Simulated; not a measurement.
# H2Mg4N6, PBE: a self-consistent calculation at fixed positions

Program: an electronic-structure code (development build), plane waves with its own PAW datasets. The cell is a known structure type with other elements put in, at an estimated volume. It was generated, and needn't be a real material.

## Input

Lengths are in Å, energies in eV and positions fractional. Keys for the starting density, mixing and convergence are left out.

```yaml
crystal:
  lattice:
    - [4.68439, 2.704841, 0.0]
    - [4.68439, -2.704841, 0.0]
    - [0.0, 0.0, -4.553348]
  atoms:
    - { symbol: H, position: [0.366, 0.634, 0.0] }
    - { symbol: H, position: [0.634, 0.366, 0.5] }
    - { symbol: Mg, position: [0.986, 0.348, 0.062] }
    - { symbol: Mg, position: [0.014, 0.652, 0.562] }
    - { symbol: Mg, position: [0.652, 0.014, 0.062] }
    - { symbol: Mg, position: [0.348, 0.986, 0.562] }
    - { symbol: "N", position: [0.324, 0.676, 0.616] }
    - { symbol: "N", position: [0.676, 0.324, 0.116] }
    - { symbol: "N", position: [0.903, 0.397, 0.594] }
    - { symbol: "N", position: [0.097, 0.603, 0.094] }
    - { symbol: "N", position: [0.603, 0.097, 0.594] }
    - { symbol: "N", position: [0.397, 0.903, 0.094] }
kpoints:
  mp_grid: { grid: [4, 4, 4], shift: [0.0, 0.0, 0.5] }
magnetization:
  spin_polarized: false
scf:
  occupations: { method: fermi_dirac, width: 0.013 }
  lower_state_search: "off"
hamiltonian:
  pseudopotentials: { kind: paw }
  xc: pbe
basis:
  ecutwfc: 420
```

## Result

- Free energy: -10014.2604 eV per cell, -834.5217 eV per atom (its zero depends on the PAW datasets)
- Energy extrapolated to zero smearing: -10014.2553 eV per cell
- Valence electrons: 72
- k-points at the start of the run: 14
- Spin: not polarised

Electrons near each atom are the smooth valence density's integral over a sphere (radii in Å: H 0.66, Mg 1.40, N 1.02). The spheres may overlap, only waves up to 11 Å⁻¹ are summed, and the values aren't ionic charges.

| Atom | Electrons |
|---|---|
| H 1 | 0.48 |
| H 2 | 0.48 |
| Mg 3 | 10.49 |
| Mg 4 | 10.49 |
| Mg 5 | 10.49 |
| Mg 6 | 10.49 |
| N 7 | 4.68 |
| N 8 | 4.68 |
| N 9 | 4.68 |
| N 10 | 4.68 |
| N 11 | 4.68 |
| N 12 | 4.68 |

Long-wave Fourier components of the smooth valence density, as its integral over the cell times exp(-iG·r), in electrons:

| h k l | d, Å | Re | Im |
|---|---|---|---|
| 1 0 0 | 4.685 | 2.33 | 0.00 |
| 0 1 0 | 4.685 | 2.33 | 0.00 |
| 1 1 0 | 4.684 | -12.1 | 0.00 |
| 0 1 1 | 3.265 | -4.61 | -9.31 |
| 0 1 -1 | 3.265 | 4.61 | -9.31 |
| 1 0 1 | 3.265 | 4.61 | 9.31 |
| 1 0 -1 | 3.265 | -4.61 | 9.31 |
| 1 -1 0 | 2.705 | -33.9 | 0.00 |
| 1 2 0 | 2.705 | -14.8 | 0.00 |
| 2 1 0 | 2.705 | -14.8 | 0.00 |
| 2 0 0 | 2.342 | 8.37 | 0.00 |
| 0 2 0 | 2.342 | 8.37 | 0.00 |
| 2 2 0 | 2.342 | -14.9 | 0.00 |
| 1 -1 1 | 2.325 | 4.32 | 15.1 |

This state isn't known to be the ground state.
